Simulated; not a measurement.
# O2Pa2Br6, revPBE: a self-consistent calculation at fixed positions

Program: an electronic-structure code (development build), plane waves with its own PAW datasets. The cell is strained, with displaced atoms. It was generated, and needn't be a real material.

## Input

Lengths are in Å, energies in eV and positions fractional. Keys for the starting density, mixing and convergence are left out.

```yaml
crystal:
  lattice:
    - [-0.021706, 3.862041, 0.077249]
    - [8.424878, -1.978433, 0.036114]
    - [3.653356, -0.19161, -8.455921]
  atoms:
    - { symbol: O, position: [0.702327, 0.473273, 0.587138] }
    - { symbol: O, position: [0.300534, 0.509648, 0.416107] }
    - { symbol: Pa, position: [0.194907, 0.394841, 0.727277] }
    - { symbol: Pa, position: [0.823324, 0.589708, 0.318122] }
    - { symbol: Br, position: [0.251521, 0.688466, 0.72333] }
    - { symbol: Br, position: [0.639891, 0.343456, 0.2485] }
    - { symbol: Br, position: [0.578408, 0.225615, 0.948528] }
    - { symbol: Br, position: [0.40349, 0.798866, 0.046402] }
    - { symbol: Br, position: [3.0e-05, 0.078876, 0.669988] }
    - { symbol: Br, position: [0.951498, 0.919708, 0.3323] }
kpoints:
  mp_grid: { grid: [5, 3, 2], shift: [0.5, 0.0, 0.5] }
magnetization:
  spin_polarized: false
scf:
  occupations: { method: fermi_dirac }
  lower_state_search: "off"
hamiltonian:
  pseudopotentials: { kind: paw }
  xc: revpbe
basis:
  ecutwfc: 420
```

## Result

- Free energy: -45198.3104 eV per cell, -4519.8310 eV per atom (its zero depends on the PAW datasets)
- Energy extrapolated to zero smearing: -45198.3053 eV per cell
- Valence electrons: 80
- k-points at the start of the run: 15
- Spin: not polarised

Electrons near each atom are the smooth valence density's integral over a sphere (radii in Å: O 0.95, Pa 1.40, Br 1.40). The spheres may overlap, only waves up to 11 Å⁻¹ are summed, and the values aren't ionic charges.

| Atom | Electrons |
|---|---|
| O 1 | 5.72 |
| O 2 | 5.78 |
| Pa 3 | 9.80 |
| Pa 4 | 9.95 |
| Br 5 | 6.20 |
| Br 6 | 6.30 |
| Br 7 | 6.19 |
| Br 8 | 6.06 |
| Br 9 | 6.03 |
| Br 10 | 6.07 |

Long-wave Fourier components of the smooth valence density, as its integral over the cell times exp(-iG·r), in electrons:

| h k l | d, Å | Re | Im |
|---|---|---|---|
| 0 0 1 | 8.483 | -11.4 | 1.06 |
| 0 1 0 | 7.753 | -21.0 | -0.93 |
| 0 1 1 | 7.309 | 22.7 | -1.21 |
| 0 1 -1 | 4.860 | 2.90 | -2.03 |
| 0 1 2 | 4.536 | 4.18 | -1.25 |
| 0 0 2 | 4.241 | -13.2 | 2.15 |
| 0 2 1 | 4.195 | -18.6 | -0.26 |
| 0 2 0 | 3.877 | 7.16 | 3.61 |
| 1 0 0 | 3.750 | 0.46 | -0.34 |
| 1 -1 0 | 3.740 | 1.72 | -2.31 |
| 0 2 2 | 3.654 | 0.88 | 0.48 |
| 1 -1 -1 | 3.604 | 2.00 | 1.86 |
| 1 0 1 | 3.502 | 3.56 | 0.21 |
| 1 0 -1 | 3.362 | -18.7 | -3.38 |

This state isn't known to be the ground state.
